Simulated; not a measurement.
# Ca2Sn2O6, r2SCAN: a self-consistent calculation at fixed positions

Program: an electronic-structure code (development build), plane waves with its own PAW datasets. The cell is strained, with displaced atoms. It was generated, and needn't be a real material.

## Input

Lengths are in Å, energies in eV and positions fractional. Keys for the starting density, mixing and convergence are left out.

```yaml
crystal:
  lattice:
    - [2.438985, -1.67518, -4.518221]
    - [-0.013408, 3.027856, -4.584474]
    - [3.631656, 1.781065, 4.607934]
  atoms:
    - { symbol: Ca, position: [0.392482, 0.373941, 0.109202] }
    - { symbol: Ca, position: [0.641162, 0.621469, 0.884425] }
    - { symbol: Sn, position: [0.105943, 0.193763, 0.458255] }
    - { symbol: Sn, position: [0.873285, 0.831924, 0.540108] }
    - { symbol: O, position: [0.550449, 0.974448, 0.716982] }
    - { symbol: O, position: [0.190492, 0.559383, 0.715857] }
    - { symbol: O, position: [0.971193, 0.227052, 0.754609] }
    - { symbol: O, position: [0.474528, 0.015287, 0.299627] }
    - { symbol: O, position: [0.787672, 0.469951, 0.313514] }
    - { symbol: O, position: [0.079321, 0.793491, 0.280442] }
kpoints:
  mp_grid: { grid: [4, 4, 4], shift: [0.5, 0.5, 0.0] }
magnetization:
  spin_polarized: false
scf:
  occupations: { method: fermi_dirac }
  lower_state_search: "off"
hamiltonian:
  pseudopotentials: { kind: paw }
  xc: r2scan
basis:
  ecutwfc: 500
```

## Result

- Free energy: -19138.4169 eV per cell, -1913.8417 eV per atom (its zero depends on the PAW datasets)
- Energy extrapolated to zero smearing: -19138.4169 eV per cell
- Valence electrons: 84
- k-points at the start of the run: 32
- Spin: not polarised

Electrons near each atom are the smooth valence density's integral over a sphere (radii in Å: Ca 1.40, Sn 1.40, O 0.95). The spheres may overlap, only waves up to 11 Å⁻¹ are summed, and the values aren't ionic charges.

| Atom | Electrons |
|---|---|
| Ca 1 | 8.69 |
| Ca 2 | 8.70 |
| Sn 3 | 13.11 |
| Sn 4 | 13.02 |
| O 5 | 5.74 |
| O 6 | 5.89 |
| O 7 | 5.78 |
| O 8 | 5.75 |
| O 9 | 5.99 |
| O 10 | 5.77 |

Long-wave Fourier components of the smooth valence density, as the integral over the cell of the density times exp(-iG·r), in electrons:

| h k l | d, Å | Re | Im |
|---|---|---|---|
| 0 0 1 | 5.212 | -16.7 | 0.77 |
| 1 1 -1 | 4.564 | 6.34 | 2.70 |
| 0 1 0 | 4.451 | 1.06 | 0.34 |
| 1 0 0 | 4.419 | 7.79 | 1.51 |
| 0 1 -1 | 4.047 | -10.7 | -0.31 |
| 1 1 0 | 4.045 | -11.0 | -0.63 |
| 1 0 -1 | 3.942 | -14.4 | -2.45 |
| 1 1 -2 | 3.036 | -24.0 | 1.40 |
| 1 0 1 | 2.992 | -21.4 | 0.77 |
| 0 1 1 | 2.968 | -15.9 | -1.09 |
| 1 2 -1 | 2.746 | 14.5 | -1.32 |
| 2 1 -1 | 2.698 | 13.9 | 0.39 |
| 1 -1 0 | 2.651 | 9.70 | 0.95 |
| 0 1 -2 | 2.624 | 1.93 | -0.64 |

This state isn't known to be the ground state.
